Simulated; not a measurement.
# Cu2ZnSnS4, BLYP with spin-orbit coupling: a self-consistent calculation at fixed positions

Program: an electronic-structure code (development build), plane waves with its own PAW datasets. The cell is strained, with displaced atoms. It was generated, and needn't be a real material.

## Input

Lengths are in Å, energies in eV and positions fractional. Keys for the starting density, mixing and convergence are left out.

```yaml
crystal:
  lattice:
    - [-0.000156, 5.566074, 0.079724]
    - [5.484108, -0.000156, 0.04475]
    - [2.697303, 2.703373, -5.438734]
  atoms:
    - { symbol: Cu, position: [0.999014, 0.993666, 0.001755] }
    - { symbol: Cu, position: [0.754318, 0.243365, 0.495521] }
    - { symbol: Zn, position: [0.278776, 0.746027, 0.489362] }
    - { symbol: Sn, position: [0.50213, 0.495841, 0.999859] }
    - { symbol: S, position: [0.351468, 0.884321, 0.765323] }
    - { symbol: S, position: [0.108889, 0.108998, 0.263415] }
    - { symbol: S, position: [0.8863, 0.38404, 0.726917] }
    - { symbol: S, position: [0.612254, 0.629978, 0.25312] }
kpoints:
  mp_grid: { grid: [4, 4, 4], shift: [0.0, 0.0, 0.5] }
magnetization:
  noncollinear: true
  spin_orbit: true
scf:
  occupations: { method: gaussian, width: 0.2306 }
hamiltonian:
  pseudopotentials: { kind: paw_fr }
  xc: blyp
basis:
  ecutwfc: 420
```

## Result

- Free energy: -26270.5789 eV per cell, -3283.8224 eV per atom (its zero depends on the PAW datasets)
- Energy extrapolated to zero smearing: -26270.5780 eV per cell
- Valence electrons: 88
- k-points at the start of the run: 32
- Spin: spinor wavefunctions, with every site's spin moment under 0.01 μB

Electrons near each atom are the smooth valence density's integral over a sphere (radii in Å: Cu 1.40, Zn 1.40, Sn 1.40, S 1.32). The spheres may overlap, only waves up to 11 Å⁻¹ are summed, and the values aren't ionic charges.

| Atom | Electrons |
|---|---|
| Cu 1 | 18.60 |
| Cu 2 | 18.56 |
| Zn 3 | 11.43 |
| Sn 4 | 12.34 |
| S 5 | 5.43 |
| S 6 | 5.40 |
| S 7 | 5.39 |
| S 8 | 5.52 |

Long-wave Fourier components of the smooth valence density, as its integral over the cell times exp(-iG·r), in electrons:

| h k l | d, Å | Re | Im |
|---|---|---|---|
| 0 0 1 | 5.499 | 0.23 | -1.41 |
| 1 0 0 | 5.024 | 5.49 | 6.61 |
| 0 1 0 | 4.940 | 6.94 | -5.97 |
| 1 0 1 | 4.908 | 7.03 | -6.77 |
| 0 1 1 | 4.876 | 6.82 | 7.51 |
| 1 -1 0 | 3.906 | 0.48 | 1.82 |
| 1 1 1 | 3.905 | 0.26 | 0.35 |
| 1 1 0 | 3.233 | 47.9 | -12.2 |
| 1 -1 -1 | 3.198 | 45.7 | 7.11 |
| 1 -1 1 | 3.172 | 47.6 | -14.3 |
| 1 1 2 | 3.137 | 46.4 | 12.7 |
| 1 0 -1 | 3.103 | 6.77 | -6.92 |
| 0 1 -1 | 3.071 | 6.05 | 7.53 |
| 0 1 2 | 3.025 | 5.78 | -5.34 |

This state isn't known to be the ground state.
